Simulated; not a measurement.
# Rb2O6As2H2, r2SCAN: a self-consistent calculation at fixed positions

Program: an electronic-structure code (development build), plane waves with its own PAW datasets. The cell is a known structure type with other elements put in, at an estimated volume. It was generated, and needn't be a real material.

## Input

Lengths are in Å, energies in eV and positions fractional. Keys for the starting density, mixing and convergence are left out.

```yaml
crystal:
  lattice:
    - [-0.290939, 6.061582, 0.0]
    - [7.644568, 3.030791, 0.0]
    - [1.007946, 0.000865, -4.013978]
  atoms:
    - { symbol: Rb, position: [0.32784, 0.32442, 0.70458] }
    - { symbol: Rb, position: [0.67216, 0.67558, 0.29542] }
    - { symbol: O, position: [0.80039, 0.37622, 0.9043] }
    - { symbol: O, position: [0.19961, 0.62378, 0.0957] }
    - { symbol: O, position: [0.71836, 0.15088, 0.2702] }
    - { symbol: O, position: [0.28164, 0.84912, 0.7298] }
    - { symbol: O, position: [0.10068, 0.15664, 0.2655] }
    - { symbol: O, position: [0.89932, 0.84336, 0.7345] }
    - { symbol: As, position: [0.8801, 0.232, 0.138] }
    - { symbol: As, position: [0.1199, 0.768, 0.862] }
    - { symbol: H, position: [0.808599, 0.044301, 0.45357] }
    - { symbol: H, position: [0.191401, 0.955699, 0.54643] }
kpoints:
  mp_grid: { grid: [3, 3, 5], shift: [0.0, 0.0, 0.5] }
magnetization:
  spin_polarized: false
scf:
  occupations: { method: fermi_dirac }
  lower_state_search: "off"
hamiltonian:
  pseudopotentials: { kind: paw }
  xc: r2scan
basis:
  ecutwfc: 500
```

## Result

- Free energy: -19697.3642 eV per cell, -1641.4470 eV per atom (its zero depends on the PAW datasets)
- Energy extrapolated to zero smearing: -19697.3436 eV per cell
- Valence electrons: 86
- k-points at the start of the run: 23
- Spin: not polarised

Electrons near each atom are the smooth valence density's integral over a sphere (radii in Å: Rb 1.40, O 0.95, As 1.40, H 0.66). The spheres may overlap, only waves up to 11 Å⁻¹ are summed, and the values aren't ionic charges.

| Atom | Electrons |
|---|---|
| Rb 1 | 7.47 |
| Rb 2 | 7.47 |
| O 3 | 6.78 |
| O 4 | 6.78 |
| O 5 | 6.47 |
| O 6 | 6.47 |
| O 7 | 6.64 |
| O 8 | 6.64 |
| As 9 | 21.62 |
| As 10 | 21.62 |
| H 11 | 0.94 |
| H 12 | 0.94 |

Long-wave Fourier components of the smooth valence density, as its integral over the cell times exp(-iG·r), in electrons:

| h k l | d, Å | Re | Im |
|---|---|---|---|
| 0 1 0 | 7.547 | 2.72 | 0.00 |
| 1 0 0 | 5.718 | 23.4 | 0.00 |
| 1 1 0 | 5.537 | 24.7 | 0.00 |
| 0 0 1 | 4.014 | 16.7 | 0.00 |
| 0 1 1 | 3.966 | -26.0 | 0.00 |
| 1 -1 0 | 3.963 | -11.2 | 0.00 |
| 1 2 0 | 3.786 | -9.40 | 0.00 |
| 0 2 0 | 3.774 | -33.9 | 0.00 |
| 1 0 -1 | 3.437 | -4.90 | 0.00 |
| 1 1 1 | 3.397 | -1.24 | 0.00 |
| 0 1 -1 | 3.233 | 14.4 | 0.00 |
| 0 2 1 | 3.160 | -44.4 | 0.00 |
| 1 0 1 | 3.152 | 28.9 | 0.00 |
| 1 -1 -1 | 3.136 | -39.2 | 0.00 |

This state isn't known to be the ground state.
